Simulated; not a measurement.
# Sb2Mn2Rb2, PBE with spin-orbit coupling: a self-consistent calculation at fixed positions

Program: an electronic-structure code (development build), plane waves with its own PAW datasets. The cell is a known structure type with other elements put in, then strained and with its atoms displaced. It was generated, and needn't be a real material.

## Input

Lengths are in Å, energies in eV and positions fractional. Keys for the starting density, mixing and convergence are left out.

```yaml
crystal:
  lattice:
    - [4.515963, -0.020574, -0.001125]
    - [-0.020574, 4.558941, 0.009313]
    - [-0.002062, 0.017069, 8.468166]
  atoms:
    - { symbol: Sb, position: [0.958506, 0.571271, 0.191986] }
    - { symbol: Sb, position: [0.414407, 0.973441, 0.810733] }
    - { symbol: Mn, position: [0.977825, 0.982967, 0.998075], spin: 4.5, spin_axis: [0.99999, -0.00456, -0.00025] }
    - { symbol: Mn, position: [0.493407, 0.555068, 0.994894], spin: 4.5, spin_axis: [0.99999, -0.00456, -0.00025] }
    - { symbol: Rb, position: [0.035165, 0.50602, 0.605268] }
    - { symbol: Rb, position: [0.470036, 0.011738, 0.327213] }
kpoints:
  mp_grid: { grid: [4, 4, 2], shift: [0.0, 0.5, 0.0] }
magnetization:
  noncollinear: true
  spin_orbit: true
scf:
  occupations: { method: gaussian, width: 0.0688 }
hamiltonian:
  pseudopotentials: { kind: paw_fr }
  xc: pbe
basis:
  ecutwfc: 420
```

## Result

- Free energy: -27307.4848 eV per cell, -4551.2475 eV per atom (its zero depends on the PAW datasets)
- Energy extrapolated to zero smearing: -27307.4848 eV per cell
- Valence electrons: 78
- k-points at the start of the run: 32
- Spin: spinor wavefunctions
- Total spin moment of the cell: about (0.0, 0.0, 0.0) μB

Electrons near each atom are the smooth valence density's integral over a sphere (radii in Å: Sb 1.40, Mn 1.40, Rb 1.40). The spheres may overlap, only waves up to 11 Å⁻¹ are summed, and the values aren't ionic charges. The spin moments are the program's own, under a smooth weight round each atom that overlaps its neighbours', so an atom can show some of a neighbour's spin and they needn't add up to the total.

| Atom | Electrons | Spin moment (x, y, z), μB |
|---|---|---|
| Sb 1 | 13.34 | 0.00, 0.01, 0.01 |
| Sb 2 | 13.33 | 0.00, 0.00, 0.00 |
| Mn 3 | 14.19 | 0.31, 1.94, 2.91 |
| Mn 4 | 14.13 | -0.30, -1.96, -2.94 |
| Rb 5 | 7.50 | 0.00, 0.00, 0.00 |
| Rb 6 | 7.53 | 0.00, 0.00, 0.00 |

Long-wave Fourier components of the smooth valence density, as the integral over the cell of the density times exp(-iG·r), in electrons:

| h k l | d, Å | Re | Im |
|---|---|---|---|
| 0 0 1 | 8.468 | 28.7 | -1.61 |
| 0 1 0 | 4.559 | 1.66 | 12.4 |
| 1 0 0 | 4.516 | 1.12 | -4.24 |
| 0 0 2 | 4.234 | 5.70 | 0.52 |
| 0 1 1 | 4.021 | 5.08 | 18.5 |
| 0 1 -1 | 4.007 | 0.84 | -2.96 |
| 1 0 -1 | 3.985 | -9.24 | 12.2 |
| 1 0 1 | 3.984 | 6.11 | -9.16 |
| 1 -1 0 | 3.223 | -4.15 | -5.57 |
| 1 1 0 | 3.194 | -4.64 | -4.32 |
| 0 1 2 | 3.109 | -1.53 | 20.0 |
| 0 1 -2 | 3.096 | -4.99 | -18.1 |
| 1 0 -2 | 3.090 | -2.12 | 22.1 |
| 1 0 2 | 3.088 | 6.99 | -16.3 |

This state isn't known to be the ground state.
